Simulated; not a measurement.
# ThCl6Cs2, r2SCAN: a self-consistent calculation at fixed positions

Program: an electronic-structure code (development build), plane waves with its own PAW datasets. The cell is disordered. It was generated, and needn't be a real material.

## Input

Lengths are in Å, energies in eV and positions fractional. Keys for the starting density, mixing and convergence are left out.

```yaml
crystal:
  lattice:
    - [5.898455, -0.401222, 0.680928]
    - [-0.561518, 7.855474, -0.110147]
    - [-0.627471, 0.325164, 7.197403]
  atoms:
    - { symbol: Th, position: [0.480829, 0.913891, 0.387224] }
    - { symbol: Cl, position: [0.907348, 0.148205, 0.166284] }
    - { symbol: Cl, position: [0.756182, 0.56901, 0.532767] }
    - { symbol: Cl, position: [0.505301, 0.364715, 0.973752] }
    - { symbol: Cl, position: [0.266903, 0.596813, 0.667703] }
    - { symbol: Cl, position: [0.229467, 0.381963, 0.268196] }
    - { symbol: Cl, position: [0.510766, 0.900193, 0.849252] }
    - { symbol: Cs, position: [0.019077, 0.165853, 0.685261] }
    - { symbol: Cs, position: [0.948953, 0.698416, 0.056519] }
kpoints:
  mp_grid: { grid: [3, 3, 3], shift: [0.0, 0.5, 0.0] }
magnetization:
  spin_polarized: false
scf:
  occupations: { method: fermi_dirac }
  lower_state_search: "off"
hamiltonian:
  pseudopotentials: { kind: paw }
  xc: r2scan
total_charge: -1
basis:
  ecutwfc: 500
```

## Result

- Free energy: -31122.0120 eV per cell, -3458.0013 eV per atom (its zero depends on the PAW datasets)
- Energy extrapolated to zero smearing: -31121.8261 eV per cell
- Valence electrons: 73
- k-points at the start of the run: 14
- Spin: not polarised

Electrons near each atom are the smooth valence density's integral over a sphere (radii in Å: Th 1.40, Cl 1.28, Cs 1.40). The spheres may overlap, only waves up to 11 Å⁻¹ are summed, and the values aren't ionic charges.

| Atom | Electrons |
|---|---|
| Th 1 | 8.33 |
| Cl 2 | 6.16 |
| Cl 3 | 6.14 |
| Cl 4 | 6.16 |
| Cl 5 | 6.18 |
| Cl 6 | 6.18 |
| Cl 7 | 6.18 |
| Cs 8 | 6.69 |
| Cs 9 | 6.69 |

Long-wave Fourier components of the smooth valence density, as its integral over the cell times exp(-iG·r), in electrons:

| h k l | d, Å | Re | Im |
|---|---|---|---|
| 0 1 0 | 7.793 | -1.85 | 1.33 |
| 0 0 1 | 7.224 | -0.04 | -0.62 |
| 1 0 0 | 5.890 | -2.36 | -1.64 |
| 0 1 1 | 5.409 | -3.19 | -5.48 |
| 0 1 -1 | 5.193 | 4.86 | -2.33 |
| 1 -1 0 | 5.053 | -0.91 | 11.0 |
| 1 0 1 | 4.634 | 2.68 | -0.45 |
| 1 0 -1 | 4.499 | 0.18 | 5.21 |
| 1 1 0 | 4.410 | -4.94 | -2.41 |
| 1 -1 -1 | 4.142 | 3.08 | -4.51 |
| 1 -1 1 | 4.139 | 2.98 | -6.73 |
| 0 2 0 | 3.896 | 1.66 | -0.38 |
| 1 1 1 | 3.843 | 7.89 | 15.3 |
| 1 1 -1 | 3.689 | 0.67 | 5.83 |

This state isn't known to be the ground state.
